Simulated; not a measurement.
# LuSi2Ru2, PBE: a self-consistent calculation at fixed positions

Program: an electronic-structure code (development build), plane waves with its own PAW datasets. The cell is strained, with displaced atoms. It was generated, and needn't be a real material.

## Input

Lengths are in Å, energies in eV and positions fractional. Keys for the starting density, mixing and convergence are left out.

```yaml
crystal:
  lattice:
    - [-0.00221, 4.217204, -0.000301]
    - [4.220266, -0.00221, 0.002349]
    - [2.106353, 2.107839, -4.801469]
  atoms:
    - { symbol: Lu, position: [0.009775, 0.979124, 0.988225] }
    - { symbol: Si, position: [0.384632, 0.372376, 0.250148] }
    - { symbol: Si, position: [0.633823, 0.607447, 0.776888] }
    - { symbol: Ru, position: [0.784064, 0.289069, 0.493406] }
    - { symbol: Ru, position: [0.223313, 0.742106, 0.520264] }
kpoints:
  mp_grid: { grid: [5, 5, 4], shift: [0.5, 0.5, 0.0] }
magnetization:
  spin_polarized: false
scf:
  occupations: { method: cold, width: 0.1637 }
  lower_state_search: "off"
hamiltonian:
  pseudopotentials: { kind: paw }
  xc: pbe
basis:
  ecutwfc: 420
```

## Result

- Free energy: -27764.9132 eV per cell, -5552.9826 eV per atom (its zero depends on the PAW datasets)
- Energy extrapolated to zero smearing: -27764.9149 eV per cell
- Valence electrons: 65
- k-points at the start of the run: 51
- Spin: not polarised

Electrons near each atom are the smooth valence density's integral over a sphere (radii in Å: Lu 1.40, Si 1.40, Ru 1.40). The spheres may overlap, only waves up to 11 Å⁻¹ are summed, and the values aren't ionic charges.

| Atom | Electrons |
|---|---|
| Lu 1 | 22.79 |
| Si 2 | 3.89 |
| Si 3 | 3.91 |
| Ru 4 | 15.34 |
| Ru 5 | 15.33 |

Long-wave Fourier components of the smooth valence density, as its integral over the cell times exp(-iG·r), in electrons:

| h k l | d, Å | Re | Im |
|---|---|---|---|
| 0 0 1 | 4.803 | -4.58 | 2.65 |
| 0 1 0 | 3.865 | 13.0 | 2.73 |
| 0 1 1 | 3.862 | 17.7 | 3.84 |
| 1 0 1 | 3.862 | 14.1 | 0.82 |
| 1 0 0 | 3.861 | 21.2 | -1.14 |
| 1 -1 0 | 2.985 | -0.29 | -5.02 |
| 1 1 1 | 2.982 | 0.68 | 5.36 |
| 0 1 -1 | 2.552 | 19.9 | 0.78 |
| 1 0 2 | 2.550 | 16.4 | 1.14 |
| 1 0 -1 | 2.550 | 11.6 | -2.17 |
| 0 1 2 | 2.549 | 15.9 | 4.11 |
| 1 -1 1 | 2.536 | 31.6 | -1.33 |
| 1 -1 -1 | 2.534 | 30.7 | -2.14 |
| 1 1 0 | 2.534 | 30.4 | -0.76 |

This state isn't known to be the ground state.
